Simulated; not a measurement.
# Ce2Ru4, PBE: a self-consistent calculation at fixed positions

Program: an electronic-structure code (development build), plane waves with its own PAW datasets. The cell matches entry 1541239 of the Crystallography Open Database, at 0.988 times its volume per atom.

## Input

Lengths are in Å, energies in eV and positions fractional. Keys for the starting density, mixing and convergence are left out.

```yaml
crystal:
  lattice:
    - [0.0, 3.785477, 3.785477]
    - [3.785477, 0.0, 3.785477]
    - [3.785477, 3.785477, 0.0]
  atoms:
    - { symbol: Ce, position: [0.0, 0.0, 0.0] }
    - { symbol: Ce, position: [0.25, 0.25, 0.25] }
    - { symbol: Ru, position: [0.625, 0.625, 0.625] }
    - { symbol: Ru, position: [0.125, 0.625, 0.625] }
    - { symbol: Ru, position: [0.625, 0.625, 0.125] }
    - { symbol: Ru, position: [0.625, 0.125, 0.625] }
kpoints:
  mp_grid: { grid: [4, 4, 4], shift: [0.0, 0.0, 0.0] }
magnetization:
  spin_polarized: false
scf:
  occupations: { method: fermi_dirac }
  lower_state_search: "off"
hamiltonian:
  pseudopotentials: { kind: paw }
  xc: pbe
basis:
  ecutwfc: 420
```

## Result

- Free energy: -36667.5805 eV per cell, -6111.2634 eV per atom (its zero depends on the PAW datasets)
- Energy extrapolated to zero smearing: -36667.4237 eV per cell
- Valence electrons: 88
- k-points at the start of the run: 8
- Spin: not polarised

Electrons near each atom are the smooth valence density's integral over a sphere (radii in Å: Ce 1.40, Ru 1.40). The spheres may overlap, only waves up to 11 Å⁻¹ are summed, and the values aren't ionic charges.

| Atom | Electrons |
|---|---|
| Ce 1 | 9.49 |
| Ce 2 | 9.49 |
| Ru 3 | 15.27 |
| Ru 4 | 15.27 |
| Ru 5 | 15.27 |
| Ru 6 | 15.27 |

Long-wave Fourier components of the smooth valence density, as its integral over the cell times exp(-iG·r), in electrons:

| h k l | d, Å | Re | Im |
|---|---|---|---|
| 0 1 0 | 4.371 | -10.2 | 10.2 |
| 1 0 0 | 4.371 | -10.2 | 10.2 |
| 1 1 1 | 4.371 | -10.2 | -10.2 |
| 0 0 1 | 4.371 | -10.2 | 10.2 |
| 0 1 -1 | 2.677 | 7.16 | 0.00 |
| 1 0 -1 | 2.677 | 7.16 | 0.00 |
| 1 1 2 | 2.677 | 7.16 | 0.00 |
| 1 2 1 | 2.677 | 7.16 | 0.00 |
| 1 -1 0 | 2.677 | 7.16 | 0.00 |
| 2 1 1 | 2.677 | 7.16 | 0.00 |
| 0 1 2 | 2.283 | 12.4 | 12.4 |
| 0 2 1 | 2.283 | 12.4 | 12.4 |
| 1 0 2 | 2.283 | 12.4 | 12.4 |
| 1 2 0 | 2.283 | 12.4 | 12.4 |

This state isn't known to be the ground state.
